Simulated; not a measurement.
# GeCl6, r2SCAN: a self-consistent calculation at fixed positions

Program: an electronic-structure code (development build), plane waves with its own PAW datasets. The cell is a crystal's, with a point defect. It was generated, and needn't be a real material.

## Input

Lengths are in Å, energies in eV and positions fractional. Keys for the starting density, mixing and convergence are left out.

```yaml
crystal:
  lattice:
    - [5.914227, -0.007207, 6.3e-05]
    - [-0.832288, 5.843905, 0.000748]
    - [-0.823932, -0.945619, 5.771596]
  atoms:
    - { symbol: Ge, position: [0.987258, 0.0162, 0.004414] }
    - { symbol: Cl, position: [0.733827, 0.73496, 0.097819] }
    - { symbol: Cl, position: [0.105489, 0.763736, 0.729129] }
    - { symbol: Cl, position: [0.747095, 0.074178, 0.761799] }
    - { symbol: Cl, position: [0.274535, 0.262702, 0.94432] }
    - { symbol: Cl, position: [0.273534, 0.896313, 0.255769] }
    - { symbol: Cl, position: [0.898247, 0.257489, 0.248155] }
kpoints:
  mp_grid: { grid: [3, 3, 3], shift: [0.5, 0.5, 0.5] }
magnetization:
  spin_polarized: false
scf:
  occupations: { method: fermi_dirac }
  lower_state_search: "off"
hamiltonian:
  pseudopotentials: { kind: paw }
  xc: r2scan
total_charge: -1
basis:
  ecutwfc: 500
```

## Result

- Free energy: -10805.4561 eV per cell, -1543.6366 eV per atom (its zero depends on the PAW datasets)
- Energy extrapolated to zero smearing: -10805.3665 eV per cell
- Valence electrons: 57
- k-points at the start of the run: 14
- Spin: not polarised

Electrons near each atom are the smooth valence density's integral over a sphere (radii in Å: Ge 1.40, Cl 1.28). The spheres may overlap, only waves up to 11 Å⁻¹ are summed, and the values aren't ionic charges.

| Atom | Electrons |
|---|---|
| Ge 1 | 14.12 |
| Cl 2 | 6.24 |
| Cl 3 | 6.21 |
| Cl 4 | 6.47 |
| Cl 5 | 6.29 |
| Cl 6 | 6.18 |
| Cl 7 | 6.39 |

Long-wave Fourier components of the smooth valence density, as its integral over the cell times exp(-iG·r), in electrons:

| h k l | d, Å | Re | Im |
|---|---|---|---|
| 1 0 0 | 5.777 | 19.0 | 0.94 |
| 0 0 1 | 5.772 | 22.0 | -1.76 |
| 0 1 0 | 5.766 | 21.2 | -0.33 |
| 1 -1 0 | 4.465 | 9.26 | 2.37 |
| 1 0 -1 | 4.461 | 8.89 | 1.05 |
| 0 1 -1 | 4.455 | 10.7 | -3.78 |
| 1 0 1 | 3.787 | 9.72 | 1.48 |
| 0 1 1 | 3.785 | 9.80 | -1.69 |
| 1 1 0 | 3.781 | 11.4 | -0.37 |
| 1 -1 -1 | 3.532 | 17.4 | 2.31 |
| 1 -1 1 | 3.531 | 18.0 | 2.71 |
| 1 1 -1 | 3.524 | 17.5 | -1.00 |
| 1 1 1 | 2.894 | -8.07 | 0.71 |
| 2 0 0 | 2.888 | -2.01 | 2.70 |

This state isn't known to be the ground state.
